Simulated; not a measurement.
# Tl4Ca2O8, a composed functional: a self-consistent calculation at fixed positions

Program: an electronic-structure code (development build), plane waves with its own PAW datasets. The cell is disordered. It was generated, and needn't be a real material.

## Input

Lengths are in Å, energies in eV and positions fractional. Keys for the starting density, mixing and convergence are left out.

```yaml
crystal:
  lattice:
    - [6.721115, -0.785153, -1.118255]
    - [-0.661819, 5.935566, 0.271926]
    - [-0.662104, 0.021454, 5.282302]
  atoms:
    - { symbol: Tl, position: [0.79798, 0.741267, 0.818915] }
    - { symbol: Tl, position: [0.901368, 0.399146, 0.561833] }
    - { symbol: Tl, position: [0.24271, 0.821944, 0.691142] }
    - { symbol: Tl, position: [0.329949, 0.371881, 0.756314] }
    - { symbol: Ca, position: [0.692347, 0.146433, 0.036895] }
    - { symbol: Ca, position: [0.155744, 0.536486, 0.165012] }
    - { symbol: O, position: [0.118857, 0.136756, 0.400618] }
    - { symbol: O, position: [0.029201, 0.070196, 0.715463] }
    - { symbol: O, position: [0.521445, 0.558119, 0.471954] }
    - { symbol: O, position: [0.68184, 0.681195, 0.196494] }
    - { symbol: O, position: [0.690019, 0.028351, 0.528257] }
    - { symbol: O, position: [0.504385, 0.825365, 0.286588] }
    - { symbol: O, position: [0.549635, 0.257393, 0.547308] }
    - { symbol: O, position: [0.223384, 0.068359, 0.030899] }
kpoints:
  mp_grid: { grid: [3, 3, 4], shift: [0.5, 0.5, 0.5] }
magnetization:
  spin_polarized: false
scf:
  occupations: { method: cold, width: 0.0225 }
  lower_state_search: "off"
hamiltonian:
  pseudopotentials: { kind: paw }
  xc: { exchange: { rpw86: 0.23, slater: 0.77 }, correlation: lda }
total_charge: 1
basis:
  ecutwfc: 420
```

## Result

- Free energy: -53085.5359 eV per cell, -3791.8240 eV per atom (its zero depends on the PAW datasets)
- Energy extrapolated to zero smearing: -53085.5360 eV per cell
- Valence electrons: 119
- k-points at the start of the run: 18
- Spin: not polarised

Electrons near each atom are the smooth valence density's integral over a sphere (radii in Å: Tl 1.40, Ca 1.40, O 0.95). The spheres may overlap, only waves up to 11 Å⁻¹ are summed, and the values aren't ionic charges.

| Atom | Electrons |
|---|---|
| Tl 1 | 11.35 |
| Tl 2 | 11.44 |
| Tl 3 | 11.32 |
| Tl 4 | 11.45 |
| Ca 5 | 8.35 |
| Ca 6 | 8.44 |
| O 7 | 5.38 |
| O 8 | 5.45 |
| O 9 | 5.43 |
| O 10 | 5.33 |
| O 11 | 5.41 |
| O 12 | 5.33 |
| O 13 | 5.42 |
| O 14 | 5.34 |

Long-wave Fourier components of the smooth valence density, as its integral over the cell times exp(-iG·r), in electrons:

| h k l | d, Å | Re | Im |
|---|---|---|---|
| 1 0 0 | 6.413 | -1.20 | -0.38 |
| 0 1 0 | 5.819 | -1.10 | -1.80 |
| 0 0 1 | 5.104 | -12.5 | 16.3 |
| 1 -1 0 | 4.880 | 5.15 | 4.62 |
| 1 0 -1 | 4.676 | -2.57 | -9.33 |
| 1 -1 -1 | 3.966 | -7.39 | -9.99 |
| 1 1 0 | 3.901 | -2.56 | -2.88 |
| 0 1 -1 | 3.842 | 1.87 | 4.93 |
| 0 1 1 | 3.833 | 7.81 | 8.74 |
| 1 0 1 | 3.543 | 6.01 | 4.35 |
| 1 1 -1 | 3.391 | -0.41 | 3.77 |
| 1 -1 1 | 3.208 | 14.3 | 4.41 |
| 2 0 0 | 3.207 | -15.0 | -10.7 |
| 2 0 -1 | 3.135 | 1.44 | 6.81 |

This state isn't known to be the ground state.
